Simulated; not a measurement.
# Ni3B6Yb2, r2SCAN: a self-consistent calculation at fixed positions

Program: an electronic-structure code (development build), plane waves with its own PAW datasets. The cell is a slab in vacuum. It was generated, and needn't be a real material.

## Input

Lengths are in Å, energies in eV and positions fractional. Keys for the starting density, mixing and convergence are left out.

```yaml
crystal:
  lattice:
    - [5.532214, 0.0, 0.0]
    - [0.064764, -3.463569, 0.0]
    - [0.0, 0.0, 22.23507463]
  atoms:
    - { symbol: Ni, position: [0.206706, 0.989791, 0.43361205] }
    - { symbol: Ni, position: [0.629531, 0.924974, 0.57770886] }
    - { symbol: B, position: [0.362738, 0.498884, 0.40634162] }
    - { symbol: B, position: [0.432429, 0.4167, 0.61772109] }
    - { symbol: B, position: [0.957514, 0.480562, 0.48689908] }
    - { symbol: B, position: [0.818145, 0.452449, 0.53960761] }
    - { symbol: B, position: [0.287892, 0.487009, 0.47954247] }
    - { symbol: B, position: [0.54007, 0.436765, 0.53822508] }
    - { symbol: Yb, position: [0.164749, 0.952316, 0.56770028] }
    - { symbol: Yb, position: [0.663069, 0.022481, 0.45653144] }
    - { symbol: Ni, position: [0.971678, 0.494533, 0.38227891] }
kpoints:
  mp_grid: { grid: [3, 5, 1], shift: [0.5, 0.0, 0.0] }
magnetization:
  spin_polarized: false
scf:
  occupations: { method: fermi_dirac, width: 0.0405 }
  lower_state_search: standard
hamiltonian:
  pseudopotentials: { kind: paw }
  xc: r2scan
efield:
  axis: 3
  dipole_correction: true
  amplitude: -0.17
basis:
  ecutwfc: 500
```

## Result

- Free energy: -46082.0428 eV per cell, -4189.2766 eV per atom (its zero depends on the PAW datasets)
- Energy extrapolated to zero smearing: -46082.0201 eV per cell
- Valence electrons: 120
- k-points at the start of the run: 8
- Spin: not polarised

Electrons near each atom are the smooth valence density's integral over a sphere (radii in Å: Ni 1.38, B 1.15, Yb 1.40). The spheres may overlap, only waves up to 11 Å⁻¹ are summed, and the values aren't ionic charges.

| Atom | Electrons |
|---|---|
| Ni 1 | 18.33 |
| Ni 2 | 18.24 |
| B 3 | 2.90 |
| B 4 | 2.54 |
| B 5 | 3.38 |
| B 6 | 3.75 |
| B 7 | 3.27 |
| B 8 | 3.51 |
| Yb 9 | 22.22 |
| Yb 10 | 22.37 |
| Ni 11 | 17.40 |

Long-wave Fourier components of the smooth valence density, as its integral over the cell times exp(-iG·r), in electrons:

| h k l | d, Å | Re | Im |
|---|---|---|---|
| 0 0 1 | 22.235 | -106 | -6.32 |
| 0 0 2 | 11.117 | 70.2 | 8.90 |
| 0 0 3 | 7.412 | -25.4 | -6.47 |
| 0 0 4 | 5.559 | -13.8 | 1.20 |
| 1 0 0 | 5.531 | 5.62 | -2.85 |
| 1 0 1 | 5.368 | -1.82 | -9.40 |
| 1 0 -1 | 5.368 | -3.68 | 13.7 |
| 1 0 2 | 4.952 | -5.67 | 16.1 |
| 1 0 -2 | 4.952 | -2.63 | -16.3 |
| 0 0 5 | 4.447 | 38.0 | 2.63 |
| 1 0 3 | 4.433 | 12.8 | -14.0 |
| 1 0 -3 | 4.433 | 9.09 | 8.37 |
| 1 0 4 | 3.921 | -16.1 | 5.21 |
| 1 0 -4 | 3.921 | -10.9 | 7.24 |

This state isn't known to be the ground state.
